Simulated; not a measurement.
# ZnO4S, r2SCAN: a self-consistent calculation at fixed positions

Program: an electronic-structure code (development build), plane waves with its own PAW datasets. The cell is a crystal's, with a point defect. It was generated, and needn't be a real material.

## Input

Lengths are in Å, energies in eV and positions fractional. Keys for the starting density, mixing and convergence are left out.

```yaml
crystal:
  lattice:
    - [-0.06009, 3.705769, 3.679755]
    - [3.643985, 0.016148, 3.603516]
    - [3.586118, 3.571664, 0.074015]
  atoms:
    - { symbol: Zn, position: [0.003839, 0.988808, 0.013793] }
    - { symbol: O, position: [0.916777, 0.863958, 0.862744] }
    - { symbol: O, position: [0.853925, 0.89229, 0.378905] }
    - { symbol: O, position: [0.358788, 0.872999, 0.864651] }
    - { symbol: O, position: [0.839298, 0.383115, 0.872778] }
    - { symbol: S, position: [0.7567, 0.750047, 0.713282] }
kpoints:
  mp_grid: { grid: [4, 4, 5], shift: [0.5, 0.0, 0.5] }
magnetization:
  spin_polarized: false
scf:
  occupations: { method: fermi_dirac, width: 0.0183 }
  lower_state_search: "off"
hamiltonian:
  pseudopotentials: { kind: paw }
  xc: r2scan
basis:
  ecutwfc: 500
```

## Result

- Free energy: -6494.4101 eV per cell, -1082.4017 eV per atom (its zero depends on the PAW datasets)
- Energy extrapolated to zero smearing: -6494.4101 eV per cell
- Valence electrons: 42
- k-points at the start of the run: 40
- Spin: not polarised

Electrons near each atom are the smooth valence density's integral over a sphere (radii in Å: Zn 1.40, O 0.95, S 1.32). The spheres may overlap, only waves up to 11 Å⁻¹ are summed, and the values aren't ionic charges.

| Atom | Electrons |
|---|---|
| Zn 1 | 16.64 |
| O 2 | 5.94 |
| O 3 | 6.42 |
| O 4 | 5.99 |
| O 5 | 6.03 |
| S 6 | 8.53 |

Long-wave Fourier components of the smooth valence density, as the integral over the cell of the density times exp(-iG·r), in electrons:

| h k l | d, Å | Re | Im |
|---|---|---|---|
| 1 0 0 | 4.291 | 17.0 | 10.4 |
| 1 1 1 | 4.199 | 19.2 | -9.18 |
| 0 1 0 | 4.172 | 16.8 | 11.6 |
| 0 0 1 | 4.085 | 15.5 | 10.5 |
| 0 1 1 | 3.644 | 4.25 | -0.70 |
| 1 0 1 | 3.627 | 7.26 | -1.62 |
| 1 1 0 | 3.602 | 8.42 | 0.53 |
| 1 -1 0 | 2.613 | 9.15 | -2.64 |
| 2 1 1 | 2.611 | 9.35 | 2.27 |
| 1 2 1 | 2.562 | 9.11 | 0.47 |
| 1 0 -1 | 2.561 | 8.77 | -1.24 |
| 1 1 2 | 2.530 | 8.63 | 1.65 |
| 0 1 -1 | 2.504 | 8.75 | 1.20 |
| 2 0 1 | 2.232 | 2.56 | 2.22 |

This state isn't known to be the ground state.
